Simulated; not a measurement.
# AgMgAs, a composed functional: a self-consistent calculation at fixed positions

Program: an electronic-structure code (development build), plane waves with its own PAW datasets. The cell is strained, with displaced atoms. It was generated, and needn't be a real material.

## Input

Lengths are in Å, energies in eV and positions fractional. Keys for the starting density, mixing and convergence are left out.

```yaml
crystal:
  lattice:
    - [-0.005281, 3.194664, 3.181502]
    - [3.189432, -0.001883, 3.178105]
    - [3.19155, 3.193384, -0.004001]
  atoms:
    - { symbol: Ag, position: [0.267009, 0.247096, 0.227019] }
    - { symbol: Mg, position: [0.991747, 0.990637, 0.031286] }
    - { symbol: As, position: [0.511123, 0.49501, 0.473462] }
kpoints:
  mp_grid: { grid: [5, 5, 5], shift: [0.5, 0.5, 0.5] }
magnetization:
  spin_polarized: false
scf:
  occupations: { method: fermi_dirac, width: 0.0205 }
  lower_state_search: "off"
hamiltonian:
  pseudopotentials: { kind: paw }
  xc: { exchange: { rpbe: 0.36, pbe: 0.64 }, correlation: pbe }
basis:
  ecutwfc: 420
```

## Result

- Free energy: -14377.0724 eV per cell, -4792.3575 eV per atom (its zero depends on the PAW datasets)
- Energy extrapolated to zero smearing: -14377.0716 eV per cell
- Valence electrons: 44
- k-points at the start of the run: 63
- Spin: not polarised

Electrons near each atom are the smooth valence density's integral over a sphere (radii in Å: Ag 1.40, Mg 1.40, As 1.40). The spheres may overlap, only waves up to 11 Å⁻¹ are summed, and the values aren't ionic charges.

| Atom | Electrons |
|---|---|
| Ag 1 | 18.18 |
| Mg 2 | 8.84 |
| As 3 | 13.95 |

Long-wave Fourier components of the smooth valence density, as the integral over the cell of the density times exp(-iG·r), in electrons:

| h k l | d, Å | Re | Im |
|---|---|---|---|
| 1 0 0 | 3.687 | -5.22 | -13.0 |
| 0 0 1 | 3.685 | -1.61 | -17.6 |
| 0 1 0 | 3.682 | -3.44 | -14.2 |
| 1 1 1 | 3.679 | -4.43 | 12.2 |
| 1 0 1 | 3.195 | 4.38 | -0.54 |
| 0 1 1 | 3.193 | 4.39 | -1.09 |
| 1 1 0 | 3.182 | 4.50 | 1.57 |
| 1 -1 0 | 2.260 | 23.7 | -2.06 |
| 1 1 2 | 2.257 | 23.1 | 2.51 |
| 1 0 -1 | 2.256 | 23.1 | -2.74 |
| 0 1 -1 | 2.255 | 23.5 | -0.72 |
| 2 1 1 | 2.254 | 23.7 | -0.24 |
| 1 2 1 | 2.251 | 23.6 | 1.80 |
| 1 -1 -1 | 1.927 | 1.04 | 10.4 |

This state isn't known to be the ground state.
